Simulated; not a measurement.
# Mo2InO8RbF, r2SCAN +U: a self-consistent calculation at fixed positions

Program: an electronic-structure code (development build), plane waves with its own PAW datasets. The cell is a crystal's, with a point defect. It was generated, and needn't be a real material.

## Input

Lengths are in Å, energies in eV and positions fractional. Keys for the starting density, mixing and convergence are left out.

```yaml
crystal:
  lattice:
    - [5.991086, 0.053491, 0.007308]
    - [-2.949218, 5.136522, 0.037026]
    - [0.009576, 0.061556, 7.824106]
  atoms:
    - { symbol: Mo, position: [0.332791, 0.649466, 0.253136] }
    - { symbol: Mo, position: [0.662794, 0.344517, 0.766183] }
    - { symbol: In, position: [0.006371, 0.014765, 0.007205] }
    - { symbol: O, position: [0.330319, 0.652249, 0.490566] }
    - { symbol: O, position: [0.662131, 0.324566, 0.503233] }
    - { symbol: Rb, position: [0.989962, 0.997836, 0.498096] }
    - { symbol: O, position: [0.129635, 0.300211, 0.168603] }
    - { symbol: O, position: [0.680965, 0.82802, 0.177066] }
    - { symbol: O, position: [0.143795, 0.837869, 0.18452] }
    - { symbol: O, position: [0.305001, 0.146645, 0.829069] }
    - { symbol: O, position: [0.837188, 0.692639, 0.821511] }
    - { symbol: O, position: [0.833127, 0.149861, 0.822043] }
    - { symbol: F, position: [0.550996, 0.281149, 0.152223] }
kpoints:
  mp_grid: { grid: [4, 4, 3], shift: [0.5, 0.0, 0.0] }
magnetization:
  spin_polarized: false
scf:
  occupations: { method: cold, width: 0.0198 }
  lower_state_search: "off"
hamiltonian:
  pseudopotentials: { kind: paw }
  xc: r2scan
  hubbard:
    projectors: all-electron-ortho-atomic
    sites: [{ species: Mo, l: d, u_eff: 1.8 }]
basis:
  ecutwfc: 500
```

## Result

- Free energy: -24175.5493 eV per cell, -1859.6576 eV per atom (its zero depends on the PAW datasets)
- Energy extrapolated to zero smearing: -24175.5495 eV per cell
- Valence electrons: 105
- k-points at the start of the run: 24
- Spin: not polarised

Electrons near each atom are the smooth valence density's integral over a sphere (radii in Å: Mo 1.40, In 1.40, O 0.95, Rb 1.40, F 0.96). The spheres may overlap, only waves up to 11 Å⁻¹ are summed, and the values aren't ionic charges.

| Atom | Electrons |
|---|---|
| Mo 1 | 12.88 |
| Mo 2 | 12.84 |
| In 3 | 11.69 |
| O 4 | 5.55 |
| O 5 | 5.40 |
| Rb 6 | 7.46 |
| O 7 | 5.69 |
| O 8 | 5.63 |
| O 9 | 5.57 |
| O 10 | 5.65 |
| O 11 | 5.66 |
| O 12 | 5.64 |
| F 13 | 6.51 |

Eigenvalues of the Hubbard occupation matrices (for one spin):

- Mo 1 4d: 0.37 0.37 0.39 0.41 0.41
- Mo 2 4d: 0.39 0.39 0.39 0.40 0.40

Long-wave Fourier components of the smooth valence density, as its integral over the cell times exp(-iG·r), in electrons:

| h k l | d, Å | Re | Im |
|---|---|---|---|
| 0 0 1 | 7.823 | 12.7 | -6.55 |
| 1 0 0 | 5.222 | 2.75 | 2.84 |
| 0 1 0 | 5.162 | 5.96 | -7.41 |
| 1 -1 0 | 5.142 | 10.0 | -5.26 |
| 1 0 1 | 4.363 | -13.7 | 5.10 |
| 0 1 1 | 4.340 | 29.5 | -3.86 |
| 1 0 -1 | 4.324 | 30.6 | -1.69 |
| 1 -1 -1 | 4.308 | -8.07 | -4.67 |
| 1 -1 1 | 4.285 | 31.0 | -4.08 |
| 0 1 -1 | 4.278 | -6.92 | -7.03 |
| 0 0 2 | 3.912 | -14.1 | -3.71 |
| 1 0 2 | 3.146 | 9.09 | 1.04 |
| 0 1 2 | 3.142 | 12.3 | -0.23 |
| 1 -1 -2 | 3.122 | 9.25 | 3.76 |

This state isn't known to be the ground state.
